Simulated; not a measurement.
# Li2CuO2, r2SCAN: a self-consistent calculation at fixed positions

Program: an electronic-structure code (development build), plane waves with its own PAW datasets. The cell matches entry 1006073 of the Crystallography Open Database, at 1.040 times its volume per atom.

## Input

Lengths are in Å, energies in eV and positions fractional. Keys for the starting density, mixing and convergence are left out.

```yaml
crystal:
  lattice:
    - [-1.85482678, 1.45019662, 4.75802643]
    - [1.85482678, -1.45019662, 4.75802643]
    - [1.85482678, 1.45019662, -4.75802643]
  atoms:
    - { symbol: Li, position: [0.2869, 0.7869, 0.5] }
    - { symbol: Li, position: [0.7131, 0.2131, 0.5] }
    - { symbol: Cu, position: [0.0, 0.5, 0.5] }
    - { symbol: O, position: [0.3578, 0.3578, 0.0] }
    - { symbol: O, position: [0.6422, 0.6422, 0.0] }
kpoints:
  mp_grid: { grid: [6, 5, 8], shift: [0.5, 0.5, 0.5] }
magnetization:
  spin_polarized: false
scf:
  occupations: { method: fermi_dirac, width: 0.0632 }
  lower_state_search: "off"
hamiltonian:
  pseudopotentials: { kind: paw }
  xc: r2scan
basis:
  ecutwfc: 500
```

## Result

- Free energy: -8180.8700 eV per cell, -1636.1740 eV per atom (its zero depends on the PAW datasets)
- Energy extrapolated to zero smearing: -8180.8476 eV per cell
- Valence electrons: 37
- k-points at the start of the run: 120
- Spin: not polarised

Electrons near each atom are the smooth valence density's integral over a sphere (radii in Å: Li 1.40, Cu 1.40, O 0.95). The spheres may overlap, only waves up to 11 Å⁻¹ are summed, and the values aren't ionic charges.

| Atom | Electrons |
|---|---|
| Li 1 | 3.67 |
| Li 2 | 3.67 |
| Cu 3 | 18.91 |
| O 4 | 5.70 |
| O 5 | 5.70 |

Long-wave Fourier components of the smooth valence density, as its integral over the cell times exp(-iG·r), in electrons:

| h k l | d, Å | Re | Im |
|---|---|---|---|
| 1 1 -1 | 4.758 | 10.2 | 0.00 |
| 0 1 0 | 3.456 | -20.6 | 0.00 |
| 1 0 -1 | 3.456 | -20.6 | 0.00 |
| 0 1 -1 | 2.774 | 7.73 | 0.00 |
| 1 0 0 | 2.774 | 7.73 | 0.00 |
| 1 2 -1 | 2.411 | -8.26 | 0.00 |
| 2 1 -2 | 2.411 | -8.26 | 0.00 |
| 2 2 -2 | 2.379 | 8.13 | 0.00 |
| 0 0 1 | 2.285 | -8.65 | 0.00 |
| 1 -1 0 | 2.285 | -8.65 | 0.00 |
| 1 2 -2 | 2.140 | 20.0 | 0.00 |
| 2 1 -1 | 2.140 | 20.0 | 0.00 |
| 0 2 -1 | 2.060 | -10.3 | 0.00 |
| 1 1 0 | 2.060 | -10.3 | 0.00 |

This state isn't known to be the ground state.
